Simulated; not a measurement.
# TaAl3, a composed functional with spin-orbit coupling: a self-consistent calculation at fixed positions

Program: an electronic-structure code (development build), plane waves with its own PAW datasets. The cell is strained, with displaced atoms. It was generated, and needn't be a real material.

## Input

Lengths are in Å, energies in eV and positions fractional. Keys for the starting density, mixing and convergence are left out.

```yaml
crystal:
  lattice:
    - [-0.000492, 3.875111, -0.007099]
    - [3.86805, -0.000492, 0.004213]
    - [1.929096, 1.945201, -4.318889]
  atoms:
    - { symbol: Ta, position: [0.501069, 0.515925, 0.998345] }
    - { symbol: Al, position: [0.968124, 0.969725, 0.025983] }
    - { symbol: Al, position: [0.790301, 0.277314, 0.467776] }
    - { symbol: Al, position: [0.238528, 0.722477, 0.515264] }
kpoints:
  mp_grid: { grid: [3, 3, 3], shift: [0, 0, 0] }
magnetization:
  noncollinear: true
  spin_orbit: true
scf:
  occupations: { method: fermi_dirac, width: 0.1435 }
hamiltonian:
  pseudopotentials: { kind: paw_fr }
  xc: { exchange: pbesol, correlation: pbesol, exx: { coeff: 0.443 } }
basis:
  ecutwfc: 420
```

## Result

The hybrid ran on the mesh above. Its free energy and density were then corrected to a 5×5×4 mesh, by adding the change that a PBEsol run showed between the two meshes.

- Free energy: -11454.0047 eV per cell, -2863.5012 eV per atom (its zero depends on the PAW datasets)
- Valence electrons: 22
- k-points at the start of the run: 14
- Spin: spinor wavefunctions, with every site's spin moment under 0.01 μB

Electrons near each atom are the smooth valence density's integral over a sphere (radii in Å: Ta 1.40, Al 1.40). The spheres may overlap, only waves up to 11 Å⁻¹ are summed, and the values aren't ionic charges.

| Atom | Electrons |
|---|---|
| Ta 1 | 11.26 |
| Al 2 | 2.37 |
| Al 3 | 2.32 |
| Al 4 | 2.29 |

Long-wave Fourier components of the smooth valence density, as its integral over the cell times exp(-iG·r), in electrons:

| h k l | d, Å | Re | Im |
|---|---|---|---|
| 0 0 1 | 4.317 | 7.77 | -0.30 |
| 1 0 1 | 3.540 | -7.00 | 0.03 |
| 0 1 0 | 3.533 | -7.24 | 0.99 |
| 1 0 0 | 3.531 | -6.65 | 0.22 |
| 0 1 1 | 3.527 | -6.85 | 0.79 |
| 1 -1 0 | 2.738 | 5.47 | 0.61 |
| 1 1 1 | 2.737 | 5.46 | -0.46 |
| 1 -1 1 | 2.317 | 4.45 | 0.45 |
| 1 0 2 | 2.315 | -4.29 | -0.05 |
| 1 1 2 | 2.313 | 4.41 | -0.38 |
| 0 1 -1 | 2.312 | -4.21 | 0.48 |
| 1 1 0 | 2.311 | 4.36 | -0.46 |
| 1 -1 -1 | 2.308 | 4.38 | 0.36 |
| 0 1 2 | 2.307 | -4.24 | 0.35 |

This state isn't known to be the ground state.
